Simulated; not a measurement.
# CsHoBr3, r2SCAN: a self-consistent calculation at fixed positions

Program: an electronic-structure code (development build), plane waves with its own PAW datasets. The cell is a known structure type with other elements put in, at an estimated volume. It was generated, and needn't be a real material.

## Input

Lengths are in Å, energies in eV and positions fractional. Keys for the starting density, mixing and convergence are left out.

```yaml
crystal:
  lattice:
    - [5.635803, 0.0, 0.0]
    - [0.0, 5.635803, 0.0]
    - [0.0, 0.0, 5.667068]
  atoms:
    - { symbol: Cs, position: [0.0, 0.0, 0.0] }
    - { symbol: Ho, position: [0.5, 0.5, 0.512] }
    - { symbol: Br, position: [0.5, 0.5, 0.974] }
    - { symbol: Br, position: [0.0, 0.5, 0.5] }
    - { symbol: Br, position: [0.5, 0.0, 0.5] }
kpoints:
  mp_grid: { grid: [3, 3, 3], shift: [0.5, 0.5, 0.5] }
magnetization:
  spin_polarized: false
scf:
  occupations: { method: fermi_dirac }
  lower_state_search: standard
hamiltonian:
  pseudopotentials: { kind: paw }
  xc: r2scan
basis:
  ecutwfc: 500
```

## Result

- Free energy: -25403.0295 eV per cell, -5080.6059 eV per atom (its zero depends on the PAW datasets)
- Energy extrapolated to zero smearing: -25402.8238 eV per cell
- Valence electrons: 51
- k-points at the start of the run: 14 (the crystal's symmetry wasn't imposed)
- Spin: not polarised

Electrons near each atom are the smooth valence density's integral over a sphere (radii in Å: Cs 1.40, Ho 1.40, Br 1.40). The spheres may overlap, only waves up to 11 Å⁻¹ are summed, and the values aren't ionic charges.

| Atom | Electrons |
|---|---|
| Cs 1 | 6.67 |
| Ho 2 | 19.06 |
| Br 3 | 6.20 |
| Br 4 | 6.18 |
| Br 5 | 6.18 |

Long-wave Fourier components of the smooth valence density, as its integral over the cell times exp(-iG·r), in electrons:

| h k l | d, Å | Re | Im |
|---|---|---|---|
| 0 0 1 | 5.667 | -17.3 | 2.29 |
| 0 1 0 | 5.636 | -17.3 | 0.00 |
| 1 0 0 | 5.636 | -17.3 | 0.00 |
| 0 1 1 | 3.996 | 16.3 | -1.94 |
| 0 1 -1 | 3.996 | 16.3 | 1.94 |
| 1 0 1 | 3.996 | 16.3 | -1.94 |
| 1 0 -1 | 3.996 | 16.3 | 1.94 |
| 1 1 0 | 3.985 | 16.2 | 0.00 |
| 1 -1 0 | 3.985 | 16.2 | 0.00 |
| 1 1 1 | 3.260 | -0.91 | 1.66 |
| 1 1 -1 | 3.260 | -0.91 | -1.66 |
| 1 -1 1 | 3.260 | -0.90 | 1.65 |
| 1 -1 -1 | 3.260 | -0.90 | -1.65 |
| 0 0 2 | 2.833 | 23.3 | -1.13 |

This state isn't known to be the ground state.
